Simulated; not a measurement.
# Ca21N7P7, PBEsol: a self-consistent calculation at fixed positions

Program: an electronic-structure code (development build), plane waves with its own PAW datasets. The cell is a slab in vacuum. It was generated, and needn't be a real material.

## Input

Lengths are in Å, energies in eV and positions fractional. Keys for the starting density, mixing and convergence are left out.

```yaml
crystal:
  lattice:
    - [4.444223, 0.0, 0.0]
    - [-0.162968, 4.787566, 0.0]
    - [0.0, 0.0, 48.04905183]
  atoms:
    - { symbol: Ca, position: [0.508002, 0.045394, 0.22856329] }
    - { symbol: Ca, position: [0.523371, 0.043768, 0.32630722] }
    - { symbol: Ca, position: [0.487545, 0.107868, 0.43212612] }
    - { symbol: Ca, position: [0.469381, 0.145262, 0.52482341] }
    - { symbol: Ca, position: [0.543616, 0.155404, 0.61976277] }
    - { symbol: Ca, position: [0.54487, 0.179309, 0.72265338] }
    - { symbol: Ca, position: [0.578432, 0.287386, 0.82309745] }
    - { symbol: Ca, position: [0.485376, 0.440936, 0.17690256] }
    - { symbol: Ca, position: [0.535703, 0.533209, 0.27318628] }
    - { symbol: Ca, position: [0.525724, 0.643772, 0.37512302] }
    - { symbol: Ca, position: [0.537286, 0.607261, 0.47273181] }
    - { symbol: Ca, position: [0.495107, 0.666817, 0.56956136] }
    - { symbol: Ca, position: [0.549362, 0.749501, 0.6705609] }
    - { symbol: Ca, position: [0.534713, 0.7135, 0.77207643] }
    - { symbol: Ca, position: [0.030976, 0.523745, 0.2213281] }
    - { symbol: Ca, position: [0.989994, 0.580421, 0.32876165] }
    - { symbol: Ca, position: [0.016014, 0.596261, 0.43119507] }
    - { symbol: Ca, position: [0.996785, 0.6138, 0.52333688] }
    - { symbol: Ca, position: [0.021491, 0.666538, 0.61339019] }
    - { symbol: Ca, position: [0.019238, 0.671842, 0.72193205] }
    - { symbol: Ca, position: [0.056915, 0.816287, 0.82060967] }
    - { symbol: "N", position: [0.611024, 0.508178, 0.22027332] }
    - { symbol: "N", position: [0.532034, 0.557338, 0.32597551] }
    - { symbol: "N", position: [0.539549, 0.634507, 0.42587991] }
    - { symbol: "N", position: [0.537872, 0.648083, 0.51875708] }
    - { symbol: "N", position: [0.544549, 0.639261, 0.62287974] }
    - { symbol: "N", position: [0.548867, 0.741948, 0.7266663] }
    - { symbol: "N", position: [0.573054, 0.753837, 0.81856591] }
    - { symbol: P, position: [0.029463, 0.050117, 0.17833116] }
    - { symbol: P, position: [0.024483, 0.992639, 0.27371016] }
    - { symbol: P, position: [0.954598, 0.085939, 0.3661126] }
    - { symbol: P, position: [0.019691, 0.136234, 0.47271601] }
    - { symbol: P, position: [0.062025, 0.150587, 0.57962481] }
    - { symbol: P, position: [0.06563, 0.261781, 0.67410522] }
    - { symbol: P, position: [0.079337, 0.2627, 0.77170523] }
kpoints:
  mp_grid: { grid: [4, 4, 1], shift: [0.0, 0.5, 0.0] }
magnetization:
  spin_polarized: false
scf:
  occupations: { method: gaussian, width: 0.1352 }
  lower_state_search: "off"
hamiltonian:
  pseudopotentials: { kind: paw }
  xc: pbesol
efield:
  axis: 3
  dipole_correction: true
basis:
  ecutwfc: 420
```

## Result

- Free energy: -45526.4015 eV per cell, -1300.7543 eV per atom (its zero depends on the PAW datasets)
- Energy extrapolated to zero smearing: -45526.3642 eV per cell
- Valence electrons: 280
- k-points at the start of the run: 8
- Spin: not polarised

Electrons near each atom are the smooth valence density's integral over a sphere (radii in Å: Ca 1.40, N 1.02, P 1.39). The spheres may overlap, only waves up to 11 Å⁻¹ are summed, and the values aren't ionic charges.

| Atom | Electrons |
|---|---|
| Ca 1 | 8.60 |
| Ca 2 | 8.66 |
| Ca 3 | 8.63 |
| Ca 4 | 8.57 |
| Ca 5 | 8.62 |
| Ca 6 | 8.71 |
| Ca 7 | 8.58 |
| Ca 8 | 8.62 |
| Ca 9 | 8.48 |
| Ca 10 | 8.58 |
| Ca 11 | 8.79 |
| Ca 12 | 8.60 |
| Ca 13 | 8.50 |
| Ca 14 | 8.75 |
| Ca 15 | 9.11 |
| Ca 16 | 8.87 |
| Ca 17 | 8.79 |
| Ca 18 | 8.82 |
| Ca 19 | 8.80 |
| Ca 20 | 8.75 |
| Ca 21 | 8.72 |
| N 22 | 4.93 |
| N 23 | 4.83 |
| N 24 | 4.86 |
| N 25 | 4.87 |
| N 26 | 4.80 |
| N 27 | 4.87 |
| N 28 | 4.80 |
| P 29 | 4.25 |
| P 30 | 4.29 |
| P 31 | 4.36 |
| P 32 | 4.38 |
| P 33 | 4.39 |
| P 34 | 4.26 |
| P 35 | 4.29 |

Long-wave Fourier components of the smooth valence density, as its integral over the cell times exp(-iG·r), in electrons:

| h k l | d, Å | Re | Im |
|---|---|---|---|
| 0 0 1 | 48.049 | -106 | 3.35 |
| 0 0 2 | 24.024 | -57.8 | 3.16 |
| 0 0 3 | 16.016 | -16.9 | 2.10 |
| 0 0 4 | 12.012 | 24.4 | -4.09 |
| 0 0 5 | 9.610 | 28.4 | -3.97 |
| 0 0 6 | 8.008 | 11.1 | -1.27 |
| 0 0 7 | 6.864 | -10.3 | -7.80 |
| 0 0 8 | 6.006 | -21.7 | 27.4 |
| 0 0 9 | 5.339 | -6.02 | 9.01 |
| 0 0 10 | 4.805 | 1.37 | -56.8 |
| 0 1 0 | 4.788 | -34.1 | 36.5 |
| 0 1 1 | 4.764 | 0.41 | -6.87 |
| 0 1 -1 | 4.764 | 30.1 | -34.5 |
| 0 1 2 | 4.695 | -3.58 | -2.48 |

This state isn't known to be the ground state.
